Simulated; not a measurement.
# Cr2O2S4Ce2, PBE: a self-consistent calculation at fixed positions

Program: an electronic-structure code (development build), plane waves with its own PAW datasets. The cell is disordered. It was generated, and needn't be a real material.

## Input

Lengths are in Å, energies in eV and positions fractional. Keys for the starting density, mixing and convergence are left out.

```yaml
crystal:
  lattice:
    - [5.828437, -0.053651, -0.333546]
    - [-0.236489, 4.993056, -0.838861]
    - [0.742235, -0.052908, 5.830739]
  atoms:
    - { symbol: Cr, position: [0.331701, 0.639944, 0.133829] }
    - { symbol: Cr, position: [0.611711, 0.90785, 0.493764] }
    - { symbol: O, position: [0.938799, 0.620008, 0.199079] }
    - { symbol: O, position: [0.382258, 0.297449, 0.566026] }
    - { symbol: S, position: [0.973213, 0.245746, 0.796016] }
    - { symbol: S, position: [0.711598, 0.942711, 0.898394] }
    - { symbol: Ce, position: [0.126519, 0.719669, 0.63612] }
    - { symbol: Ce, position: [0.03412, 0.134545, 0.245379] }
    - { symbol: S, position: [0.384659, 0.156558, 0.884062] }
    - { symbol: S, position: [0.683987, 0.38652, 0.051895] }
kpoints:
  mp_grid: { grid: [3, 4, 3], shift: [0.5, 0.0, 0.0] }
magnetization:
  spin_polarized: false
scf:
  occupations: { method: fermi_dirac }
  lower_state_search: "off"
hamiltonian:
  pseudopotentials: { kind: paw }
  xc: pbe
basis:
  ecutwfc: 420
```

## Result

- Free energy: -24643.8996 eV per cell, -2464.3900 eV per atom (its zero depends on the PAW datasets)
- Energy extrapolated to zero smearing: -24643.6224 eV per cell
- Valence electrons: 88
- k-points at the start of the run: 19
- Spin: not polarised

Electrons near each atom are the smooth valence density's integral over a sphere (radii in Å: Cr 1.40, O 0.95, S 1.32, Ce 1.40). The spheres may overlap, only waves up to 11 Å⁻¹ are summed, and the values aren't ionic charges.

| Atom | Electrons |
|---|---|
| Cr 1 | 13.13 |
| Cr 2 | 12.98 |
| O 3 | 5.55 |
| O 4 | 5.45 |
| S 5 | 5.61 |
| S 6 | 5.63 |
| Ce 7 | 9.42 |
| Ce 8 | 9.42 |
| S 9 | 5.56 |
| S 10 | 5.64 |

Long-wave Fourier components of the smooth valence density, as its integral over the cell times exp(-iG·r), in electrons:

| h k l | d, Å | Re | Im |
|---|---|---|---|
| 1 0 0 | 5.821 | -1.37 | -6.24 |
| 0 0 1 | 5.772 | 0.12 | -5.91 |
| 0 1 0 | 4.984 | 4.09 | 6.74 |
| 1 0 1 | 4.232 | 2.09 | -4.93 |
| 0 1 -1 | 4.152 | -16.7 | -10.9 |
| 1 0 -1 | 3.977 | 5.33 | 0.82 |
| 1 -1 0 | 3.852 | -5.38 | 13.7 |
| 1 1 0 | 3.723 | -1.54 | 7.96 |
| 1 -1 1 | 3.504 | 5.34 | -3.52 |
| 0 1 1 | 3.481 | -4.40 | 3.59 |
| 1 1 -1 | 3.268 | 19.9 | 1.20 |
| 1 1 1 | 3.005 | 8.21 | -12.0 |
| 1 -1 -1 | 2.970 | -6.74 | -1.84 |
| 2 0 0 | 2.910 | 3.01 | 0.40 |

This state isn't known to be the ground state.
